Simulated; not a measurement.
# SrVO3, PBEsol with spin-orbit coupling: a self-consistent calculation at fixed positions

Program: an electronic-structure code (development build), plane waves with its own PAW datasets. The cell is a known structure type with other elements put in, at an estimated volume. It was generated, and needn't be a real material.

## Input

Lengths are in Å, energies in eV and positions fractional. Keys for the starting density, mixing and convergence are left out.

```yaml
crystal:
  lattice:
    - [3.829615, 0.0, 0.0]
    - [0.0, 3.829615, 0.0]
    - [0.0, 0.0, 3.829615]
  atoms:
    - { symbol: Sr, position: [0.5, 0.5, 0.5] }
    - { symbol: V, position: [0.0, 0.0, 0.0], spin: 2, spin_axis: [0.0, 0.0, 1.0] }
    - { symbol: O, position: [0.5, 0.0, 0.0] }
    - { symbol: O, position: [0.0, 0.5, 0.0] }
    - { symbol: O, position: [0.0, 0.0, 0.5] }
kpoints:
  mp_grid: { grid: [5, 5, 5], shift: [0.5, 0.5, 0.5] }
magnetization:
  noncollinear: true
  spin_orbit: true
scf:
  occupations: { method: fermi_dirac }
hamiltonian:
  pseudopotentials: { kind: paw_fr }
  xc: pbesol
basis:
  ecutwfc: 420
```

## Result

- Free energy: -8067.4706 eV per cell, -1613.4941 eV per atom (its zero depends on the PAW datasets)
- Energy extrapolated to zero smearing: -8067.4591 eV per cell
- Valence electrons: 41
- k-points at the start of the run: 18
- Spin: spinor wavefunctions, with every site's spin moment under 0.01 μB

Electrons near each atom are the smooth valence density's integral over a sphere (radii in Å: Sr 1.40, V 1.40, O 0.95). The spheres may overlap, only waves up to 11 Å⁻¹ are summed, and the values aren't ionic charges.

| Atom | Electrons |
|---|---|
| Sr 1 | 8.10 |
| V 2 | 13.61 |
| O 3 | 5.72 |
| O 4 | 5.72 |
| O 5 | 5.72 |

Long-wave Fourier components of the smooth valence density, as its integral over the cell times exp(-iG·r), in electrons:

| h k l | d, Å | Re | Im |
|---|---|---|---|
| 0 0 1 | 3.830 | 8.61 | 0.00 |
| 0 1 0 | 3.830 | 8.61 | 0.00 |
| 1 0 0 | 3.830 | 8.61 | 0.00 |
| 0 1 1 | 2.708 | 7.47 | 0.00 |
| 0 1 -1 | 2.708 | 7.47 | 0.00 |
| 1 0 1 | 2.708 | 7.47 | 0.00 |
| 1 0 -1 | 2.708 | 7.47 | 0.00 |
| 1 1 0 | 2.708 | 7.47 | 0.00 |
| 1 -1 0 | 2.708 | 7.47 | 0.00 |
| 1 1 1 | 2.211 | -6.88 | 0.00 |
| 1 1 -1 | 2.211 | -6.88 | 0.00 |
| 1 -1 1 | 2.211 | -6.88 | 0.00 |
| 1 -1 -1 | 2.211 | -6.88 | 0.00 |
| 0 0 2 | 1.915 | 15.8 | 0.00 |

This state isn't known to be the ground state.
